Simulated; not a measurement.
# Mg3I3Sm3, PBE: a self-consistent calculation at fixed positions

Program: an electronic-structure code (development build), plane waves with its own PAW datasets. The cell is a known structure type with other elements put in, at an estimated volume. It was generated, and needn't be a real material.

## Input

Lengths are in Å, energies in eV and positions fractional. Keys for the starting density, mixing and convergence are left out.

```yaml
crystal:
  lattice:
    - [4.12311913, 7.14144872, 0.0]
    - [-4.12311913, 7.14144872, 0.0]
    - [0.0, 0.0, 5.00297177]
  atoms:
    - { symbol: Mg, position: [0.2444, 0.7556, 0.5], spin: 0.0 }
    - { symbol: Mg, position: [0.7556, 0.0, 0.5], spin: 0.0 }
    - { symbol: Mg, position: [0.0, 0.2444, 0.5], spin: 0.0 }
    - { symbol: I, position: [0.0, 0.0, 0.0], spin: 0.0 }
    - { symbol: I, position: [0.3333, 0.3334, 0.5], spin: 0.0 }
    - { symbol: I, position: [0.6667, 0.6666, 0.5], spin: 0.0 }
    - { symbol: Sm, position: [0.57582, 0.42418, 0.0], spin: 5.0 }
    - { symbol: Sm, position: [0.42418, 0.0, 0.0], spin: -5.0 }
    - { symbol: Sm, position: [0.0, 0.57582, 0.0], spin: 5.0 }
kpoints:
  mp_grid: { grid: [3, 3, 4], shift: [0.0, 0.0, 0.5] }
magnetization:
  spin_polarized: true
scf:
  occupations: { method: fermi_dirac, width: 0.013 }
hamiltonian:
  pseudopotentials: { kind: paw }
  xc: pbe
basis:
  ecutwfc: 420
```

## Result

- Free energy: -53045.8273 eV per cell, -5893.9808 eV per atom (its zero depends on the PAW datasets)
- Energy extrapolated to zero smearing: -53045.8201 eV per cell
- Valence electrons: 129
- k-points at the start of the run: 18 (the crystal's symmetry wasn't imposed)
- Spin: collinear
- Total spin moment of the cell: about 7.0 μB

Electrons near each atom are the smooth valence density's integral over a sphere (radii in Å: Mg 1.40, I 1.40, Sm 1.40). The spheres may overlap, only waves up to 11 Å⁻¹ are summed, and the values aren't ionic charges. The spin moments are the program's own, from other spheres that don't overlap.

| Atom | Electrons | Spin moment, μB |
|---|---|---|
| Mg 1 | 8.80 | 0.02 |
| Mg 2 | 8.80 | 0.01 |
| Mg 3 | 8.80 | 0.02 |
| I 4 | 15.08 | 0.02 |
| I 5 | 15.10 | 0.00 |
| I 6 | 15.10 | 0.01 |
| Sm 7 | 13.73 | 5.99 |
| Sm 8 | 13.73 | -5.87 |
| Sm 9 | 13.73 | 5.99 |

Long-wave Fourier components of the smooth valence density, as its integral over the cell times exp(-iG·r), in electrons:

| h k l | d, Å | Re | Im |
|---|---|---|---|
| 0 1 0 | 7.141 | -1.00 | 0.00 |
| 1 0 0 | 7.141 | -0.97 | 0.00 |
| 1 1 0 | 7.141 | -0.97 | 0.00 |
| 0 0 1 | 5.003 | -2.17 | 0.00 |
| 1 -1 0 | 4.123 | 16.8 | -3.79 |
| 1 2 0 | 4.123 | 16.8 | -3.79 |
| 2 1 0 | 4.123 | 16.8 | 3.79 |
| 0 1 1 | 4.098 | 7.88 | 0.00 |
| 0 1 -1 | 4.098 | 7.88 | 0.00 |
| 1 0 1 | 4.098 | 7.89 | 0.01 |
| 1 0 -1 | 4.098 | 7.89 | 0.01 |
| 1 1 1 | 4.098 | 7.89 | 0.01 |
| 1 1 -1 | 4.098 | 7.89 | 0.00 |
| 0 2 0 | 3.571 | 14.3 | 0.00 |

A later search on this cell and these settings reached a state 21 meV per atom lower, so the state above isn't the ground state. An open f shell has many self-consistent states, and a run often ends in a higher one.
